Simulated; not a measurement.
# Cu2Ru, HSE06: a self-consistent calculation at fixed positions

Program: an electronic-structure code (development build), plane waves with its own PAW datasets. The cell is a known structure type with other elements put in, at an estimated volume. It was generated, and needn't be a real material.

## Input

Lengths are in Å, energies in eV and positions fractional. Keys for the starting density, mixing and convergence are left out.

```yaml
crystal:
  lattice:
    - [0.0, 3.049481, 0.0]
    - [3.049481, 0.0, 0.0]
    - [1.52474, 1.52474, -5.514477]
  atoms:
    - { symbol: Cu, position: [0.37, 0.37, 0.26], spin: 1.0 }
    - { symbol: Cu, position: [0.63, 0.63, 0.74], spin: 1.0 }
    - { symbol: Ru, position: [0.0, 0.0, 0.0], spin: 2.0 }
kpoints:
  mp_grid: { grid: [6, 6, 3], shift: [0, 0, 0] }
magnetization:
  spin_polarized: true
scf:
  occupations: { method: gaussian, width: 0.0284 }
hamiltonian:
  pseudopotentials: { kind: paw }
  xc: hse06
basis:
  ecutwfc: 420
```

## Result

- Free energy: -19126.4447 eV per cell, -6375.4816 eV per atom (its zero depends on the PAW datasets)
- Energy extrapolated to zero smearing: -19126.4444 eV per cell
- Valence electrons: 54
- k-points at the start of the run: 34
- Spin: collinear
- Total spin moment of the cell: about 2.2 μB

Electrons near each atom are the smooth valence density's integral over a sphere (radii in Å: Cu 1.40, Ru 1.40). The spheres may overlap, only waves up to 11 Å⁻¹ are summed, and the values aren't ionic charges. The spin moments are the program's own, from other spheres that don't overlap.

| Atom | Electrons | Spin moment, μB |
|---|---|---|
| Cu 1 | 18.41 | 0.13 |
| Cu 2 | 18.41 | 0.13 |
| Ru 3 | 15.02 | 1.91 |

Long-wave Fourier components of the smooth valence density, as its integral over the cell times exp(-iG·r), in electrons:

| h k l | d, Å | Re | Im |
|---|---|---|---|
| 0 0 1 | 5.514 | 11.5 | 0.00 |
| 0 1 0 | 2.939 | -10.4 | 0.00 |
| 0 1 1 | 2.939 | -10.4 | 0.00 |
| 1 0 0 | 2.939 | -10.4 | 0.00 |
| 1 0 1 | 2.939 | -10.4 | 0.00 |
| 0 0 2 | 2.757 | -19.0 | 0.00 |
| 0 1 2 | 2.347 | 27.0 | 0.00 |
| 0 1 -1 | 2.347 | 27.0 | 0.00 |
| 1 0 2 | 2.347 | 27.0 | 0.00 |
| 1 0 -1 | 2.347 | 27.0 | 0.00 |
| 1 1 1 | 2.156 | 30.6 | 0.00 |
| 1 -1 0 | 2.156 | 30.6 | 0.00 |
| 1 1 0 | 2.008 | 4.38 | 0.00 |
| 1 1 2 | 2.008 | 4.35 | 0.00 |

This state isn't known to be the ground state.
